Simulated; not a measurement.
# CuS, a composed functional: a self-consistent calculation at fixed positions

Program: an electronic-structure code (development build), plane waves with its own PAW datasets. The cell is a known structure type with other elements put in, at an estimated volume. It was generated, and needn't be a real material.

## Input

Lengths are in Å, energies in eV and positions fractional. Keys for the starting density, mixing and convergence are left out.

```yaml
crystal:
  lattice:
    - [0.0, 2.44202109, 2.44202109]
    - [2.44202109, 0.0, 2.44202109]
    - [2.44202109, 2.44202109, 0.0]
  atoms:
    - { symbol: Cu, position: [0.5, 0.5, 0.5], spin: 1.0 }
    - { symbol: S, position: [0.0, 0.0, 0.0], spin: 0.0 }
kpoints:
  mp_grid: { grid: [6, 6, 6], shift: [0, 0, 0] }
magnetization:
  spin_polarized: true
scf:
  occupations: { method: gaussian, width: 0.0349 }
hamiltonian:
  pseudopotentials: { kind: paw }
  xc: { preset: r2scan0, exx: 0.098 }
basis:
  ecutwfc: 500
```

## Result

- Free energy: -7536.2744 eV per cell, -3768.1372 eV per atom (its zero depends on the PAW datasets)
- Energy extrapolated to zero smearing: -7536.2744 eV per cell
- Valence electrons: 25
- k-points at the start of the run: 16
- Spin: collinear
- Total spin moment of the cell: about 0.5 μB

Electrons near each atom are the smooth valence density's integral over a sphere (radii in Å: Cu 1.40, S 1.32). The spheres may overlap, only waves up to 11 Å⁻¹ are summed, and the values aren't ionic charges. The spin moments are the program's own, from other spheres that don't overlap.

| Atom | Electrons | Spin moment, μB |
|---|---|---|
| Cu 1 | 18.55 | 0.24 |
| S 2 | 5.48 | 0.16 |

Long-wave Fourier components of the smooth valence density, as its integral over the cell times exp(-iG·r), in electrons:

| h k l | d, Å | Re | Im |
|---|---|---|---|
| 0 0 1 | 2.820 | -11.8 | 0.00 |
| 0 1 0 | 2.820 | -11.8 | 0.00 |
| 1 0 0 | 2.820 | -11.8 | 0.00 |
| 1 1 1 | 2.820 | -11.8 | 0.00 |
| 0 1 1 | 2.442 | 14.7 | 0.00 |
| 1 0 1 | 2.442 | 14.7 | 0.00 |
| 1 1 0 | 2.442 | 14.7 | 0.00 |
| 0 1 -1 | 1.727 | 10.3 | 0.00 |
| 1 0 -1 | 1.727 | 10.3 | 0.00 |
| 1 1 2 | 1.727 | 10.3 | 0.00 |
| 1 2 1 | 1.727 | 10.3 | 0.00 |
| 1 -1 0 | 1.727 | 10.3 | 0.00 |
| 2 1 1 | 1.727 | 10.3 | 0.00 |
| 0 1 2 | 1.473 | -8.54 | 0.00 |

This state isn't known to be the ground state.
